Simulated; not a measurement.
# Co3S2Sn2, r2SCAN: a self-consistent calculation at fixed positions

Program: an electronic-structure code (development build), plane waves with its own PAW datasets. The cell is strained, with displaced atoms. It was generated, and needn't be a real material.

## Input

Lengths are in Å, energies in eV and positions fractional. Keys for the starting density, mixing and convergence are left out.

```yaml
crystal:
  lattice:
    - [2.643305, 4.88556, 0.068735]
    - [-2.819474, 4.987272, -0.098364]
    - [0.195206, -3.304913, 4.403207]
  atoms:
    - { symbol: Co, position: [0.034719, 0.949551, 0.476778] }
    - { symbol: Co, position: [0.469599, 0.021412, 0.487871] }
    - { symbol: Co, position: [0.984207, 0.48973, 0.480587] }
    - { symbol: S, position: [0.269665, 0.268528, 0.85469] }
    - { symbol: S, position: [0.681549, 0.734771, 0.148177] }
    - { symbol: Sn, position: [0.515457, 0.518756, 0.544668] }
    - { symbol: Sn, position: [0.00198, 0.006944, 0.991196] }
kpoints:
  mp_grid: { grid: [4, 4, 4], shift: [0.5, 0.5, 0.5] }
magnetization:
  spin_polarized: true
scf:
  occupations: { method: fermi_dirac }
hamiltonian:
  pseudopotentials: { kind: paw }
  xc: r2scan
basis:
  ecutwfc: 500
```

## Result

- Free energy: -29284.5883 eV per cell, -4183.5126 eV per atom (its zero depends on the PAW datasets)
- Energy extrapolated to zero smearing: -29284.5383 eV per cell
- Valence electrons: 91
- k-points at the start of the run: 32
- Spin: collinear
- Total spin moment of the cell: about 3.4 μB

Electrons near each atom are the smooth valence density's integral over a sphere (radii in Å: Co 1.39, S 1.32, Sn 1.40). The spheres may overlap, only waves up to 11 Å⁻¹ are summed, and the values aren't ionic charges. The spin moments are the program's own, from other spheres that don't overlap.

| Atom | Electrons | Spin moment, μB |
|---|---|---|
| Co 1 | 16.85 | 1.10 |
| Co 2 | 17.06 | 1.32 |
| Co 3 | 16.67 | 1.43 |
| S 4 | 5.47 | -0.02 |
| S 5 | 5.61 | 0.00 |
| Sn 6 | 12.23 | -0.03 |
| Sn 7 | 12.23 | -0.03 |

Long-wave Fourier components of the smooth valence density, as its integral over the cell times exp(-iG·r), in electrons:

| h k l | d, Å | Re | Im |
|---|---|---|---|
| 1 1 -1 | 4.627 | 12.5 | -1.18 |
| 1 0 0 | 4.500 | 12.4 | -4.01 |
| 0 1 0 | 4.467 | 13.0 | 2.44 |
| 0 0 1 | 4.387 | -38.2 | -1.60 |
| 0 1 -1 | 4.013 | -0.40 | 0.35 |
| 1 1 0 | 3.939 | -1.25 | -5.32 |
| 1 0 -1 | 3.736 | -0.54 | 6.91 |
| 1 2 -1 | 2.863 | 8.16 | -7.48 |
| 2 1 -1 | 2.772 | 7.67 | 3.02 |
| 1 0 1 | 2.762 | 5.03 | -0.58 |
| 1 1 -2 | 2.743 | 5.00 | 1.60 |
| 1 -1 0 | 2.726 | 6.04 | -9.32 |
| 0 1 1 | 2.653 | 6.15 | -5.19 |
| 1 2 -2 | 2.438 | 13.8 | 1.25 |

This state isn't known to be the ground state.
